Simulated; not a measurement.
# W6Ga2, revPBE: a self-consistent calculation at fixed positions

Program: an electronic-structure code (development build), plane waves with its own PAW datasets. The cell is a known structure type with other elements put in, then strained and with its atoms displaced. It was generated, and needn't be a real material.

## Input

Lengths are in Å, energies in eV and positions fractional. Keys for the starting density, mixing and convergence are left out.

```yaml
crystal:
  lattice:
    - [4.907845, -0.030902, 0.000851]
    - [-0.030902, 5.061772, -0.005531]
    - [0.000851, -0.005531, 5.016763]
  atoms:
    - { symbol: W, position: [0.247089, 0.998305, 0.498509] }
    - { symbol: W, position: [0.484184, 0.730757, 0.99215] }
    - { symbol: W, position: [0.747987, 0.016385, 0.495916] }
    - { symbol: W, position: [0.475681, 0.246874, 0.00011] }
    - { symbol: W, position: [0.002155, 0.512992, 0.749148] }
    - { symbol: W, position: [0.007109, 0.511523, 0.263047] }
    - { symbol: Ga, position: [0.015818, 0.008764, 0.994521] }
    - { symbol: Ga, position: [0.508413, 0.499538, 0.499986] }
kpoints:
  mp_grid: { grid: [4, 4, 4], shift: [0.0, 0.5, 0.5] }
magnetization:
  spin_polarized: false
scf:
  occupations: { method: fermi_dirac }
  lower_state_search: "off"
hamiltonian:
  pseudopotentials: { kind: paw }
  xc: revpbe
basis:
  ecutwfc: 420
```

## Result

- Free energy: -69936.2092 eV per cell, -8742.0262 eV per atom (its zero depends on the PAW datasets)
- Energy extrapolated to zero smearing: -69936.1568 eV per cell
- Valence electrons: 110
- k-points at the start of the run: 32
- Spin: not polarised

Electrons near each atom are the smooth valence density's integral over a sphere (radii in Å: W 1.40, Ga 1.40). The spheres may overlap, only waves up to 11 Å⁻¹ are summed, and the values aren't ionic charges.

| Atom | Electrons |
|---|---|
| W 1 | 12.69 |
| W 2 | 12.63 |
| W 3 | 12.65 |
| W 4 | 12.64 |
| W 5 | 12.64 |
| W 6 | 12.63 |
| Ga 7 | 12.59 |
| Ga 8 | 12.61 |

Long-wave Fourier components of the smooth valence density, as its integral over the cell times exp(-iG·r), in electrons:

| h k l | d, Å | Re | Im |
|---|---|---|---|
| 0 1 0 | 5.061 | -1.13 | -0.05 |
| 0 0 1 | 5.017 | -0.97 | 0.57 |
| 1 0 0 | 4.908 | 0.19 | -3.89 |
| 0 1 -1 | 3.567 | 2.74 | 0.20 |
| 0 1 1 | 3.559 | 1.70 | 0.12 |
| 1 -1 0 | 3.545 | 2.77 | -1.81 |
| 1 0 1 | 3.509 | 1.64 | -3.71 |
| 1 0 -1 | 3.508 | 1.75 | -3.63 |
| 1 1 0 | 3.502 | 3.87 | -0.11 |
| 1 -1 1 | 2.898 | 2.57 | 0.57 |
| 1 -1 -1 | 2.893 | 2.45 | -0.08 |
| 1 1 -1 | 2.873 | -0.62 | -1.20 |
| 1 1 1 | 2.870 | 0.68 | -0.56 |
| 0 2 0 | 2.531 | 28.2 | -5.42 |

This state isn't known to be the ground state.
